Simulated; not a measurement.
# MnGaNi2, PBEsol with spin-orbit coupling: a self-consistent calculation at fixed positions

Program: an electronic-structure code (development build), plane waves with its own PAW datasets. The cell is a known structure type with other elements put in, then strained and with its atoms displaced. It was generated, and needn't be a real material.

## Input

Lengths are in Å, energies in eV and positions fractional. Keys for the starting density, mixing and convergence are left out.

```yaml
crystal:
  lattice:
    - [0.039812, 2.885439, 2.91612]
    - [2.932319, 0.010651, 2.945281]
    - [2.914428, 2.896709, 0.028542]
  atoms:
    - { symbol: Mn, position: [0.469278, 0.521629, 0.48431] }
    - { symbol: Ga, position: [0.991818, 0.006265, 0.004163] }
    - { symbol: Ni, position: [0.247257, 0.254683, 0.253332] }
    - { symbol: Ni, position: [0.765924, 0.745808, 0.749444] }
kpoints:
  mp_grid: { grid: [5, 5, 5], shift: [0.5, 0.0, 0.0] }
magnetization:
  noncollinear: true
  spin_orbit: true
scf:
  occupations: { method: fermi_dirac }
hamiltonian:
  pseudopotentials: { kind: paw_fr }
  xc: pbesol
basis:
  ecutwfc: 420
```

## Result

- Free energy: -19222.6524 eV per cell, -4805.6631 eV per atom (its zero depends on the PAW datasets)
- Energy extrapolated to zero smearing: -19222.5070 eV per cell
- Valence electrons: 64
- k-points at the start of the run: 63
- Spin: spinor wavefunctions, with every site's spin moment under 0.01 μB

Electrons near each atom are the smooth valence density's integral over a sphere (radii in Å: Mn 1.40, Ga 1.40, Ni 1.38). The spheres may overlap, only waves up to 11 Å⁻¹ are summed, and the values aren't ionic charges.

| Atom | Electrons |
|---|---|
| Mn 1 | 14.66 |
| Ga 2 | 12.37 |
| Ni 3 | 17.83 |
| Ni 4 | 17.85 |

Long-wave Fourier components of the smooth valence density, as its integral over the cell times exp(-iG·r), in electrons:

| h k l | d, Å | Re | Im |
|---|---|---|---|
| 1 1 1 | 3.381 | -1.87 | -1.84 |
| 0 1 0 | 3.364 | -2.18 | 1.13 |
| 0 0 1 | 3.337 | -1.76 | -1.35 |
| 1 0 0 | 3.320 | 0.41 | -1.70 |
| 1 1 0 | 2.916 | -7.69 | 1.86 |
| 0 1 1 | 2.903 | -7.70 | -0.70 |
| 1 0 1 | 2.886 | -8.07 | 4.52 |
| 1 2 1 | 2.078 | 36.3 | -1.37 |
| 1 1 2 | 2.054 | 35.7 | 0.35 |
| 0 1 -1 | 2.051 | 35.8 | -1.71 |
| 2 1 1 | 2.051 | 35.4 | 0.89 |
| 1 -1 0 | 2.039 | 35.3 | 2.24 |
| 1 0 -1 | 2.037 | 35.7 | 0.56 |
| 2 2 1 | 1.767 | 0.83 | -1.48 |

A later search on this cell and these settings reached a lower state, so the state above isn't the ground state.
